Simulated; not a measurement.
# Ce2Si2Os2, r2SCAN: a self-consistent calculation at fixed positions

Program: an electronic-structure code (development build), plane waves with its own PAW datasets. The cell matches entry 1536483 of the Crystallography Open Database, at 1.016 times its volume per atom.

## Input

Lengths are in Å, energies in eV and positions fractional. Keys for the starting density, mixing and convergence are left out.

```yaml
crystal:
  lattice:
    - [4.181335, 0.0, 0.0]
    - [0.0, 4.181335, 0.0]
    - [0.0, 0.0, 6.980286]
  atoms:
    - { symbol: Ce, position: [0.25, 0.25, 0.679] }
    - { symbol: Ce, position: [0.75, 0.75, 0.321] }
    - { symbol: Si, position: [0.25, 0.25, 0.175] }
    - { symbol: Si, position: [0.75, 0.75, 0.825] }
    - { symbol: Os, position: [0.75, 0.25, 0.0] }
    - { symbol: Os, position: [0.25, 0.75, 0.0] }
kpoints:
  mp_grid: { grid: [4, 4, 3], shift: [0.5, 0.5, 0.5] }
magnetization:
  spin_polarized: false
scf:
  occupations: { method: fermi_dirac }
  lower_state_search: standard
hamiltonian:
  pseudopotentials: { kind: paw }
  xc: r2scan
basis:
  ecutwfc: 500
```

## Result

- Free energy: -37256.8843 eV per cell, -6209.4807 eV per atom (its zero depends on the PAW datasets)
- Energy extrapolated to zero smearing: -37256.7264 eV per cell
- Valence electrons: 64
- k-points at the start of the run: 6
- Spin: not polarised

Electrons near each atom are the smooth valence density's integral over a sphere (radii in Å: Ce 1.40, Si 1.40, Os 1.40). The spheres may overlap, only waves up to 11 Å⁻¹ are summed, and the values aren't ionic charges.

| Atom | Electrons |
|---|---|
| Ce 1 | 9.36 |
| Ce 2 | 9.36 |
| Si 3 | 3.96 |
| Si 4 | 3.96 |
| Os 5 | 15.20 |
| Os 6 | 15.20 |

Long-wave Fourier components of the smooth valence density, as its integral over the cell times exp(-iG·r), in electrons:

| h k l | d, Å | Re | Im |
|---|---|---|---|
| 0 0 1 | 6.980 | 23.2 | 0.00 |
| 0 1 1 | 3.587 | 7.72 | 0.00 |
| 0 1 -1 | 3.587 | -7.72 | 0.00 |
| 1 0 1 | 3.587 | 7.72 | 0.00 |
| 1 0 -1 | 3.587 | -7.72 | 0.00 |
| 0 0 2 | 3.490 | 11.5 | 0.00 |
| 1 1 0 | 2.957 | 7.11 | 0.00 |
| 1 -1 0 | 2.957 | -7.11 | 0.00 |
| 1 1 1 | 2.723 | 19.0 | 0.00 |
| 1 1 -1 | 2.723 | 19.0 | 0.00 |
| 1 -1 1 | 2.723 | -19.0 | 0.00 |
| 1 -1 -1 | 2.723 | -19.0 | 0.00 |
| 0 1 2 | 2.679 | -6.71 | 0.00 |
| 0 1 -2 | 2.679 | 6.71 | 0.00 |

This state isn't known to be the ground state.
